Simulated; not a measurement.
# F6FeNb, PBE +U: a self-consistent calculation at fixed positions

Program: an electronic-structure code (development build), plane waves with its own PAW datasets. The cell is strained, with displaced atoms. It was generated, and needn't be a real material.

## Input

Lengths are in Å, energies in eV and positions fractional. Keys for the starting density, mixing and convergence are left out.

```yaml
crystal:
  lattice:
    - [5.48077, 0.07697, -0.035439]
    - [-2.673727, 4.856205, -0.022143]
    - [-2.748835, 1.553243, 4.669517]
  atoms:
    - { symbol: F, position: [0.330051, 0.249331, 0.246167] }
    - { symbol: F, position: [0.739522, 0.834977, 0.253875] }
    - { symbol: F, position: [0.175304, 0.638657, 0.284494] }
    - { symbol: F, position: [0.63221, 0.728346, 0.732608] }
    - { symbol: F, position: [0.285735, 0.183585, 0.752363] }
    - { symbol: F, position: [0.827608, 0.355074, 0.745023] }
    - { symbol: Fe, position: [0.996595, 0.995424, 0.00031] }
    - { symbol: Nb, position: [0.489933, 0.507364, 0.488091] }
kpoints:
  mp_grid: { grid: [4, 4, 4], shift: [0.5, 0.5, 0.5] }
magnetization:
  spin_polarized: true
scf:
  occupations: { method: fermi_dirac }
hamiltonian:
  pseudopotentials: { kind: paw }
  xc: pbe
  hubbard:
    projectors: all-electron-ortho-atomic
    sites: [{ species: Fe, l: d, u_eff: 3.84 }]
basis:
  ecutwfc: 420
```

## Result

- Free energy: -13886.0117 eV per cell, -1735.7515 eV per atom (its zero depends on the PAW datasets)
- Energy extrapolated to zero smearing: -13885.9562 eV per cell
- Valence electrons: 71
- k-points at the start of the run: 32
- Spin: collinear
- Total spin moment of the cell: about 3.0 μB

Electrons near each atom are the smooth valence density's integral over a sphere (radii in Å: F 0.96, Fe 1.40, Nb 1.40). The spheres may overlap, only waves up to 11 Å⁻¹ are summed, and the values aren't ionic charges. The spin moments are the program's own, from other spheres that don't overlap.

| Atom | Electrons | Spin moment, μB |
|---|---|---|
| F 1 | 6.73 | 0.01 |
| F 2 | 6.73 | 0.01 |
| F 3 | 6.80 | 0.01 |
| F 4 | 6.76 | -0.01 |
| F 5 | 6.74 | 0.00 |
| F 6 | 6.74 | 0.02 |
| Fe 7 | 15.01 | 3.40 |
| Nb 8 | 12.14 | -0.36 |

Eigenvalues of the Hubbard occupation matrices (spin up; spin down):

- Fe 7 3d: 0.99 0.99 1.00 1.00 1.00; 0.03 0.04 0.07 0.11 0.99

Long-wave Fourier components of the smooth valence density, as its integral over the cell times exp(-iG·r), in electrons:

| h k l | d, Å | Re | Im |
|---|---|---|---|
| 0 0 1 | 4.664 | 1.92 | -0.56 |
| 0 1 0 | 4.642 | 1.12 | 0.17 |
| 1 0 0 | 4.545 | 0.78 | -1.05 |
| 1 -1 -1 | 4.481 | 1.93 | -0.48 |
| 1 0 -1 | 4.016 | 29.3 | 2.29 |
| 0 1 1 | 3.979 | 30.2 | -2.76 |
| 1 -1 0 | 3.910 | 29.3 | 1.45 |
| 0 1 -1 | 2.868 | 11.1 | -0.85 |
| 1 1 0 | 2.837 | 3.49 | 0.53 |
| 1 -1 -2 | 2.816 | 9.48 | 2.02 |
| 1 0 1 | 2.809 | 9.44 | -0.46 |
| 1 -2 -1 | 2.769 | 4.57 | 0.91 |
| 2 -1 -1 | 2.739 | 4.17 | 1.31 |
| 1 1 -1 | 2.447 | -13.1 | -0.45 |

This state isn't known to be the ground state.
